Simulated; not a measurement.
# GaSb, r2SCAN: a self-consistent calculation at fixed positions

Program: an electronic-structure code (development build), plane waves with its own PAW datasets. The cell matches entry 9008847 of the Crystallography Open Database, at 1.018 times its volume per atom.

## Input

Lengths are in Å, energies in eV and positions fractional. Keys for the starting density, mixing and convergence are left out.

```yaml
crystal:
  lattice:
    - [0.0, 3.077633, 3.077633]
    - [3.077633, 0.0, 3.077633]
    - [3.077633, 3.077633, 0.0]
  atoms:
    - { symbol: Ga, position: [0.0, 0.0, 0.0] }
    - { symbol: Sb, position: [0.25, 0.25, 0.25] }
kpoints:
  mp_grid: { grid: [5, 5, 5], shift: [0.0, 0.0, 0.0] }
magnetization:
  spin_polarized: false
scf:
  occupations: { method: fermi_dirac }
  lower_state_search: "off"
hamiltonian:
  pseudopotentials: { kind: paw }
  xc: r2scan
basis:
  ecutwfc: 500
```

## Result

- Free energy: -10289.7998 eV per cell, -5144.8999 eV per atom (its zero depends on the PAW datasets)
- Energy extrapolated to zero smearing: -10289.7983 eV per cell
- Valence electrons: 28
- k-points at the start of the run: 10
- Spin: not polarised

Electrons near each atom are the smooth valence density's integral over a sphere (radii in Å: Ga 1.40, Sb 1.40). The spheres may overlap, only waves up to 11 Å⁻¹ are summed, and the values aren't ionic charges.

| Atom | Electrons |
|---|---|
| Ga 1 | 12.10 |
| Sb 2 | 13.17 |

Long-wave Fourier components of the smooth valence density, as its integral over the cell times exp(-iG·r), in electrons:

| h k l | d, Å | Re | Im |
|---|---|---|---|
| 0 1 0 | 3.554 | 9.88 | -10.1 |
| 1 0 0 | 3.554 | 9.88 | -10.1 |
| 0 0 1 | 3.554 | 9.88 | -10.1 |
| 1 1 1 | 3.554 | 9.88 | 10.1 |
| 0 1 1 | 3.078 | 0.11 | 0.00 |
| 1 0 1 | 3.078 | 0.11 | 0.00 |
| 1 1 0 | 3.078 | 0.11 | 0.00 |
| 0 1 -1 | 2.176 | 13.8 | 0.00 |
| 1 0 -1 | 2.176 | 13.8 | 0.00 |
| 1 1 2 | 2.176 | 13.8 | 0.00 |
| 1 2 1 | 2.176 | 13.8 | 0.00 |
| 1 -1 0 | 2.176 | 13.8 | 0.00 |
| 2 1 1 | 2.176 | 13.8 | 0.00 |
| 0 2 1 | 1.856 | 6.47 | 5.26 |

This state isn't known to be the ground state.
